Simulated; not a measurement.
# MgCl2, r2SCAN: a self-consistent calculation at fixed positions

Program: an electronic-structure code (development build), plane waves with its own PAW datasets. The cell matches entry 9009129 of the Crystallography Open Database, at 0.984 times its volume per atom.

## Input

Lengths are in Å, energies in eV and positions fractional. Keys for the starting density, mixing and convergence are left out.

```yaml
crystal:
  lattice:
    - [1.78813573, 1.03238484, 5.83083414]
    - [-1.78813573, 1.03238484, 5.83083414]
    - [0.0, -2.06475973, 5.83083414]
  atoms:
    - { symbol: Mg, position: [0.0, 0.0, 0.0] }
    - { symbol: Cl, position: [0.25, 0.25, 0.25] }
    - { symbol: Cl, position: [0.75, 0.75, 0.75] }
kpoints:
  mp_grid: { grid: [6, 6, 6], shift: [0.5, 0.5, 0.5] }
magnetization:
  spin_polarized: false
scf:
  occupations: { method: cold, width: 0.2534 }
  lower_state_search: "off"
hamiltonian:
  pseudopotentials: { kind: paw }
  xc: r2scan
basis:
  ecutwfc: 500
```

## Result

- Free energy: -4099.8610 eV per cell, -1366.6203 eV per atom (its zero depends on the PAW datasets)
- Energy extrapolated to zero smearing: -4099.8610 eV per cell
- Valence electrons: 24
- k-points at the start of the run: 28
- Spin: not polarised

Electrons near each atom are the smooth valence density's integral over a sphere (radii in Å: Mg 1.40, Cl 1.28). The spheres may overlap, only waves up to 11 Å⁻¹ are summed, and the values aren't ionic charges.

| Atom | Electrons |
|---|---|
| Mg 1 | 8.96 |
| Cl 2 | 6.28 |
| Cl 3 | 6.28 |

Long-wave Fourier components of the smooth valence density, as its integral over the cell times exp(-iG·r), in electrons:

| h k l | d, Å | Re | Im |
|---|---|---|---|
| 1 1 1 | 5.831 | 8.69 | 0.00 |
| 0 0 1 | 3.050 | 7.05 | 0.00 |
| 0 1 0 | 3.050 | 7.05 | 0.00 |
| 1 0 0 | 3.050 | 7.05 | 0.00 |
| 0 1 1 | 2.920 | 0.17 | 0.00 |
| 1 0 1 | 2.920 | 0.17 | 0.00 |
| 1 1 0 | 2.920 | 0.17 | 0.00 |
| 2 2 2 | 2.915 | 0.22 | 0.00 |
| 1 2 1 | 2.527 | 11.8 | 0.00 |
| 2 1 1 | 2.527 | 11.8 | 0.00 |
| 1 1 2 | 2.527 | 11.8 | 0.00 |
| 1 2 2 | 2.319 | 6.12 | 0.00 |
| 2 2 1 | 2.319 | 6.12 | 0.00 |
| 2 1 2 | 2.319 | 6.12 | 0.00 |

This state isn't known to be the ground state.
